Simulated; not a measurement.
# O6La2Mo, a composed functional: a self-consistent calculation at fixed positions

Program: an electronic-structure code (development build), plane waves with its own PAW datasets. The cell is strained, with displaced atoms. It was generated, and needn't be a real material.

## Input

Lengths are in Å, energies in eV and positions fractional. Keys for the starting density, mixing and convergence are left out.

```yaml
crystal:
  lattice:
    - [0.003737, 4.04841, 0.006828]
    - [4.042797, 0.003737, -0.003881]
    - [2.030856, 2.012723, -7.910596]
  atoms:
    - { symbol: O, position: [0.304676, 0.308688, 0.877489] }
    - { symbol: O, position: [0.690391, 0.185025, 0.123483] }
    - { symbol: O, position: [0.811778, 0.811046, 0.88252] }
    - { symbol: O, position: [0.186763, 0.698091, 0.118323] }
    - { symbol: O, position: [0.757741, 0.229901, 0.501666] }
    - { symbol: O, position: [0.265125, 0.746032, 0.503237] }
    - { symbol: La, position: [0.166802, 0.178308, 0.658374] }
    - { symbol: La, position: [0.838985, 0.819899, 0.354327] }
    - { symbol: Mo, position: [0.494019, 0.494487, 0.001118] }
kpoints:
  mp_grid: { grid: [5, 5, 3], shift: [0.5, 0.5, 0.5] }
magnetization:
  spin_polarized: false
scf:
  occupations: { method: fermi_dirac }
  lower_state_search: "off"
hamiltonian:
  pseudopotentials: { kind: paw }
  xc: { exchange: r2scan, correlation: pbe }
basis:
  ecutwfc: 500
```

## Result

- Free energy: -20917.6372 eV per cell, -2324.1819 eV per atom (its zero depends on the PAW datasets)
- Energy extrapolated to zero smearing: -20917.6372 eV per cell
- Valence electrons: 72
- k-points at the start of the run: 38
- Spin: not polarised

Electrons near each atom are the smooth valence density's integral over a sphere (radii in Å: O 0.95, La 1.40, Mo 1.40). The spheres may overlap, only waves up to 11 Å⁻¹ are summed, and the values aren't ionic charges.

| Atom | Electrons |
|---|---|
| O 1 | 5.89 |
| O 2 | 5.85 |
| O 3 | 5.85 |
| O 4 | 5.86 |
| O 5 | 5.79 |
| O 6 | 5.79 |
| La 7 | 8.41 |
| La 8 | 8.40 |
| Mo 9 | 14.78 |

Long-wave Fourier components of the smooth valence density, as its integral over the cell times exp(-iG·r), in electrons:

| h k l | d, Å | Re | Im |
|---|---|---|---|
| 0 0 1 | 7.912 | 6.96 | 0.47 |
| 0 0 2 | 3.956 | 17.4 | -0.15 |
| 1 0 0 | 3.925 | -3.18 | -0.48 |
| 1 0 1 | 3.919 | -3.65 | -0.52 |
| 0 1 1 | 3.919 | -3.70 | -0.47 |
| 0 1 0 | 3.915 | -3.24 | -0.11 |
| 1 0 -1 | 3.217 | -16.9 | -0.65 |
| 0 1 2 | 3.212 | -16.2 | 0.78 |
| 1 0 2 | 3.206 | -16.7 | 0.81 |
| 0 1 -1 | 3.206 | -17.1 | -0.22 |
| 1 1 1 | 2.863 | 5.66 | 0.01 |
| 1 -1 0 | 2.858 | 5.71 | 1.09 |
| 1 1 0 | 2.693 | 11.4 | 12.1 |
| 1 1 2 | 2.692 | 11.2 | -11.3 |

This state isn't known to be the ground state.
